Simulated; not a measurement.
# Ho3N3, PBE +U: a self-consistent calculation at fixed positions

Program: an electronic-structure code (development build), plane waves with its own PAW datasets. The cell is a slab in vacuum. It was generated, and needn't be a real material.

## Input

Lengths are in Å, energies in eV and positions fractional. Keys for the starting density, mixing and convergence are left out.

```yaml
crystal:
  lattice:
    - [3.385139, 0.0, 0.0]
    - [1.701139, 2.947975, 0.0]
    - [0.0, 0.0, 24.01767327]
  atoms:
    - { symbol: Ho, position: [0.255111, 0.23413, 0.41852302] }
    - { symbol: Ho, position: [0.558611, 0.59411, 0.53236774] }
    - { symbol: Ho, position: [0.917793, 0.923686, 0.64609395] }
    - { symbol: "N", position: [0.58437, 0.607626, 0.35390606] }
    - { symbol: "N", position: [0.918487, 0.911232, 0.47116201] }
    - { symbol: "N", position: [0.216316, 0.273012, 0.59040889] }
kpoints:
  mp_grid: { grid: [6, 6, 1], shift: [0.0, 0.0, 0.0] }
magnetization:
  spin_polarized: false
scf:
  occupations: { method: fermi_dirac }
hamiltonian:
  pseudopotentials: { kind: paw }
  xc: pbe
  hubbard:
    projectors: all-electron-ortho-atomic
    sites: [{ species: Ho, l: f, u_eff: 5.09 }]
efield:
  axis: 3
  dipole_correction: true
basis:
  ecutwfc: 420
```

## Result

- Free energy: -35098.2347 eV per cell, -5849.7058 eV per atom (its zero depends on the PAW datasets)
- Energy extrapolated to zero smearing: -35098.0684 eV per cell
- Valence electrons: 78
- k-points at the start of the run: 20
- Spin: not polarised

Electrons near each atom are the smooth valence density's integral over a sphere (radii in Å: Ho 1.40, N 1.02). The spheres may overlap, only waves up to 11 Å⁻¹ are summed, and the values aren't ionic charges.

| Atom | Electrons |
|---|---|
| Ho 1 | 19.07 |
| Ho 2 | 19.10 |
| Ho 3 | 19.10 |
| N 4 | 4.35 |
| N 5 | 4.88 |
| N 6 | 4.88 |

Eigenvalues of the Hubbard occupation matrices (for one spin):

- Ho 1 4f: 0.04 0.09 0.99 0.99 1.00 1.00 1.00
- Ho 2 4f: 0.03 0.12 1.00 1.00 1.00 1.00 1.00
- Ho 3 4f: 0.01 0.30 0.99 1.00 1.00 1.00 1.00

Long-wave Fourier components of the smooth valence density, as its integral over the cell times exp(-iG·r), in electrons:

| h k l | d, Å | Re | Im |
|---|---|---|---|
| 0 0 1 | 24.018 | -63.3 | 8.32 |
| 0 0 2 | 12.009 | 29.2 | -8.26 |
| 0 0 3 | 8.006 | 2.27 | -0.32 |
| 0 0 4 | 6.004 | -15.0 | 9.33 |
| 0 0 5 | 4.803 | 9.46 | -9.85 |
| 0 0 6 | 4.003 | 1.71 | -0.46 |
| 0 0 7 | 3.431 | -5.68 | 15.8 |
| 0 0 8 | 3.002 | -0.43 | -26.7 |
| 0 1 0 | 2.948 | 2.02 | 0.82 |
| 1 1 0 | 2.939 | 1.02 | -0.85 |
| 1 0 0 | 2.932 | -0.30 | -1.92 |
| 0 1 1 | 2.926 | -7.49 | 8.05 |
| 0 1 -1 | 2.926 | 10.6 | -7.37 |
| 1 1 1 | 2.918 | -8.63 | 14.4 |

This state isn't known to be the ground state.
